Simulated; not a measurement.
# C4Bi7S16, r2SCAN: a self-consistent calculation at fixed positions

Program: an electronic-structure code (development build), plane waves with its own PAW datasets. The cell is a crystal's, with a point defect. It was generated, and needn't be a real material.

## Input

Lengths are in Å, energies in eV and positions fractional. Keys for the starting density, mixing and convergence are left out.

```yaml
crystal:
  lattice:
    - [-5.475952, 10.863556, 5.405006]
    - [5.48881, -0.007569, 5.433003]
    - [5.447603, 5.400785, 0.033638]
  atoms:
    - { symbol: C, position: [0.999022, 0.006447, 0.002963] }
    - { symbol: C, position: [0.496772, 0.485812, 0.991724] }
    - { symbol: C, position: [0.12333, 0.367355, 0.257426] }
    - { symbol: C, position: [0.62201, 0.876748, 0.254142] }
    - { symbol: Bi, position: [0.315164, 0.941987, 0.632114] }
    - { symbol: Bi, position: [0.8158, 0.431421, 0.623625] }
    - { symbol: Bi, position: [0.065597, 0.690937, 0.611225] }
    - { symbol: Bi, position: [0.315445, 0.941054, 0.117774] }
    - { symbol: Bi, position: [0.80373, 0.434414, 0.140248] }
    - { symbol: Bi, position: [0.312541, 0.442635, 0.622444] }
    - { symbol: Bi, position: [0.817964, 0.94231, 0.611129] }
    - { symbol: S, position: [0.188148, 0.583679, 0.394192] }
    - { symbol: S, position: [0.689275, 0.080391, 0.386986] }
    - { symbol: S, position: [0.203359, 0.07893, 0.865394] }
    - { symbol: S, position: [0.715115, 0.565075, 0.856126] }
    - { symbol: S, position: [0.19169, 0.576614, 0.849072] }
    - { symbol: S, position: [0.690399, 0.068361, 0.850095] }
    - { symbol: S, position: [0.433664, 0.853662, 0.858595] }
    - { symbol: S, position: [0.933422, 0.365965, 0.844282] }
    - { symbol: S, position: [0.410072, 0.791737, 0.394383] }
    - { symbol: S, position: [0.918724, 0.309563, 0.389506] }
    - { symbol: S, position: [0.424775, 0.286707, 0.865854] }
    - { symbol: S, position: [0.919247, 0.777758, 0.879451] }
    - { symbol: S, position: [0.195345, 0.035845, 0.376603] }
    - { symbol: S, position: [0.704335, 0.531604, 0.36482] }
    - { symbol: S, position: [0.436824, 0.264097, 0.435655] }
    - { symbol: S, position: [0.930956, 0.778826, 0.429603] }
kpoints:
  mp_grid: { grid: [2, 3, 3], shift: [0.0, 0.5, 0.5] }
magnetization:
  spin_polarized: false
scf:
  occupations: { method: fermi_dirac }
  lower_state_search: "off"
hamiltonian:
  pseudopotentials: { kind: paw }
  xc: r2scan
basis:
  ecutwfc: 500
```

## Result

- Free energy: -102345.8855 eV per cell, -3790.5884 eV per atom (its zero depends on the PAW datasets)
- Energy extrapolated to zero smearing: -102345.6948 eV per cell
- Valence electrons: 217
- k-points at the start of the run: 10
- Spin: not polarised

Electrons near each atom are the smooth valence density's integral over a sphere (radii in Å: C 1.06, Bi 1.40, S 1.32). The spheres may overlap, only waves up to 11 Å⁻¹ are summed, and the values aren't ionic charges.

| Atom | Electrons |
|---|---|
| C 1 | 2.84 |
| C 2 | 2.83 |
| C 3 | 2.87 |
| C 4 | 2.85 |
| Bi 5 | 12.93 |
| Bi 6 | 12.96 |
| Bi 7 | 13.01 |
| Bi 8 | 12.96 |
| Bi 9 | 13.06 |
| Bi 10 | 12.94 |
| Bi 11 | 12.91 |
| S 12 | 5.43 |
| S 13 | 5.22 |
| S 14 | 5.36 |
| S 15 | 5.40 |
| S 16 | 5.31 |
| S 17 | 5.15 |
| S 18 | 5.25 |
| S 19 | 5.42 |
| S 20 | 5.45 |
| S 21 | 5.43 |
| S 22 | 5.29 |
| S 23 | 5.37 |
| S 24 | 5.35 |
| S 25 | 5.38 |
| S 26 | 5.24 |
| S 27 | 5.48 |

Long-wave Fourier components of the smooth valence density, as its integral over the cell times exp(-iG·r), in electrons:

| h k l | d, Å | Re | Im |
|---|---|---|---|
| 1 0 0 | 12.547 | 13.2 | -5.27 |
| 0 1 1 | 6.586 | -3.09 | -11.2 |
| 0 1 0 | 6.543 | -4.59 | 10.1 |
| 1 0 1 | 6.516 | -4.76 | 9.42 |
| 1 -1 0 | 6.295 | -28.5 | -27.8 |
| 1 1 1 | 6.283 | -26.9 | -28.4 |
| 2 0 0 | 6.273 | -44.2 | 44.9 |
| 0 0 1 | 6.231 | -27.9 | 24.9 |
| 1 -1 -1 | 5.465 | 3.33 | -12.0 |
| 2 0 1 | 5.418 | -5.12 | -10.9 |
| 1 1 0 | 5.409 | -2.91 | -11.6 |
| 2 -1 0 | 5.011 | -7.90 | -4.11 |
| 2 1 1 | 4.981 | -10.8 | -4.59 |
| 1 0 -1 | 4.960 | -15.0 | -4.05 |

This state isn't known to be the ground state.
